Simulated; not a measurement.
# Ba2SrWO6, PBE0: a self-consistent calculation at fixed positions

Program: an electronic-structure code (development build), plane waves with its own PAW datasets. The cell is a known structure type with other elements put in, then strained and with its atoms displaced. It was generated, and needn't be a real material.

## Input

Lengths are in Å, energies in eV and positions fractional. Keys for the starting density, mixing and convergence are left out.

```yaml
crystal:
  lattice:
    - [-0.141375, 6.32423, 0.069419]
    - [6.056693, -0.141375, -0.023411]
    - [2.974223, 3.042313, -4.235809]
  atoms:
    - { symbol: Ba, position: [0.749201, 0.249282, 0.497407] }
    - { symbol: Ba, position: [0.238337, 0.73521, 0.51155] }
    - { symbol: Sr, position: [0.026206, 0.009427, 0.983768] }
    - { symbol: W, position: [0.495877, 0.502185, 0.991413] }
    - { symbol: O, position: [0.276653, 0.286388, 0.449274] }
    - { symbol: O, position: [0.727228, 0.737985, 0.524996] }
    - { symbol: O, position: [0.291897, 0.260735, 0.002348] }
    - { symbol: O, position: [0.271051, 0.719618, 0.008885] }
    - { symbol: O, position: [0.712656, 0.738115, 0.992627] }
    - { symbol: O, position: [0.727713, 0.278495, 0.015244] }
kpoints:
  mp_grid: { grid: [2, 2, 3], shift: [0, 0, 0] }
magnetization:
  spin_polarized: false
scf:
  occupations: { method: gaussian, width: 0.1736 }
hamiltonian:
  pseudopotentials: { kind: paw }
  xc: pbe0
basis:
  ecutwfc: 420
```

## Result

The hybrid ran on the mesh above. Its free energy and density were then corrected to a 4×4×4 mesh, by adding the change that a PBE run showed between the two meshes.

- Free energy: -29251.9377 eV per cell, -2925.1938 eV per atom (its zero depends on the PAW datasets)
- Valence electrons: 80
- k-points at the start of the run: 8
- Spin: not polarised

Electrons near each atom are the smooth valence density's integral over a sphere (radii in Å: Ba 1.40, Sr 1.40, W 1.40, O 0.95). The spheres may overlap, only waves up to 11 Å⁻¹ are summed, and the values aren't ionic charges.

| Atom | Electrons |
|---|---|
| Ba 1 | 7.29 |
| Ba 2 | 7.29 |
| Sr 3 | 8.31 |
| W 4 | 13.11 |
| O 5 | 5.76 |
| O 6 | 5.72 |
| O 7 | 5.80 |
| O 8 | 5.72 |
| O 9 | 5.73 |
| O 10 | 5.68 |

Long-wave Fourier components of the smooth valence density, as its integral over the cell times exp(-iG·r), in electrons:

| h k l | d, Å | Re | Im |
|---|---|---|---|
| 1 0 0 | 5.129 | -8.92 | -1.30 |
| 1 0 1 | 5.021 | -8.34 | -1.17 |
| 0 1 1 | 4.949 | -7.51 | 0.05 |
| 0 1 0 | 4.917 | -8.23 | -0.17 |
| 1 -1 0 | 4.473 | 16.1 | 0.33 |
| 1 1 1 | 4.274 | 16.3 | -1.68 |
| 0 0 1 | 4.258 | 15.9 | -0.01 |
| 2 0 1 | 3.159 | 11.8 | 1.29 |
| 1 -1 -1 | 3.117 | 10.7 | -1.81 |
| 1 -1 1 | 3.052 | 10.2 | -0.25 |
| 1 1 0 | 3.032 | 10.3 | 0.60 |
| 0 2 1 | 3.026 | 10.3 | 0.26 |
| 1 1 2 | 3.001 | 10.0 | -1.18 |
| 2 -1 0 | 2.726 | -3.47 | -1.51 |

This state isn't known to be the ground state.
